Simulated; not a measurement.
# Bi2O4Cl2Sr2, r2SCAN: a self-consistent calculation at fixed positions

Program: an electronic-structure code (development build), plane waves with its own PAW datasets. The cell is a known structure type with other elements put in, at an estimated volume. It was generated, and needn't be a real material.

## Input

Lengths are in Å, energies in eV and positions fractional. Keys for the starting density, mixing and convergence are left out.

```yaml
crystal:
  lattice:
    - [5.659653, 0.0, 0.0]
    - [2.829826, -6.292287, 0.0]
    - [0.0, 0.0, -5.540329]
  atoms:
    - { symbol: Bi, position: [0.0796, 0.8408, 0.75] }
    - { symbol: Bi, position: [0.9204, 0.1592, 0.25] }
    - { symbol: O, position: [0.247, 0.0, 0.0] }
    - { symbol: O, position: [0.753, 0.0, 0.5] }
    - { symbol: O, position: [0.753, 0.0, 0.0] }
    - { symbol: O, position: [0.247, 0.0, 0.5] }
    - { symbol: Cl, position: [0.7456, 0.5088, 0.75] }
    - { symbol: Cl, position: [0.2544, 0.4912, 0.25] }
    - { symbol: Sr, position: [0.3943, 0.2114, 0.75] }
    - { symbol: Sr, position: [0.6057, 0.7886, 0.25] }
kpoints:
  mp_grid: { grid: [4, 3, 3], shift: [0.5, 0.0, 0.0] }
magnetization:
  spin_polarized: false
scf:
  occupations: { method: fermi_dirac }
  lower_state_search: "off"
hamiltonian:
  pseudopotentials: { kind: paw }
  xc: r2scan
basis:
  ecutwfc: 500
```

## Result

- Free energy: -36385.3963 eV per cell, -3638.5396 eV per atom (its zero depends on the PAW datasets)
- Energy extrapolated to zero smearing: -36385.3963 eV per cell
- Valence electrons: 88
- k-points at the start of the run: 12
- Spin: not polarised

Electrons near each atom are the smooth valence density's integral over a sphere (radii in Å: Bi 1.40, O 0.95, Cl 1.28, Sr 1.40). The spheres may overlap, only waves up to 11 Å⁻¹ are summed, and the values aren't ionic charges.

| Atom | Electrons |
|---|---|
| Bi 1 | 12.79 |
| Bi 2 | 12.79 |
| O 3 | 5.74 |
| O 4 | 5.74 |
| O 5 | 5.74 |
| O 6 | 5.74 |
| Cl 7 | 6.21 |
| Cl 8 | 6.21 |
| Sr 9 | 8.13 |
| Sr 10 | 8.13 |

Long-wave Fourier components of the smooth valence density, as its integral over the cell times exp(-iG·r), in electrons:

| h k l | d, Å | Re | Im |
|---|---|---|---|
| 0 1 0 | 6.292 | 28.2 | 0.00 |
| 1 1 0 | 5.162 | 8.81 | 0.00 |
| 1 0 0 | 5.162 | 8.81 | 0.00 |
| 0 1 1 | 4.158 | -5.53 | 0.00 |
| 0 1 -1 | 4.158 | 5.53 | 0.00 |
| 1 0 1 | 3.777 | 7.25 | 0.00 |
| 1 0 -1 | 3.777 | -7.25 | 0.00 |
| 1 1 1 | 3.777 | -7.25 | 0.00 |
| 1 1 -1 | 3.777 | 7.25 | 0.00 |
| 1 -1 0 | 3.370 | 6.34 | 0.00 |
| 1 2 0 | 3.370 | 6.34 | 0.00 |
| 0 2 0 | 3.146 | 10.5 | 0.00 |
| 1 2 1 | 2.879 | -29.8 | 0.00 |
| 1 2 -1 | 2.879 | 29.8 | 0.00 |

This state isn't known to be the ground state.
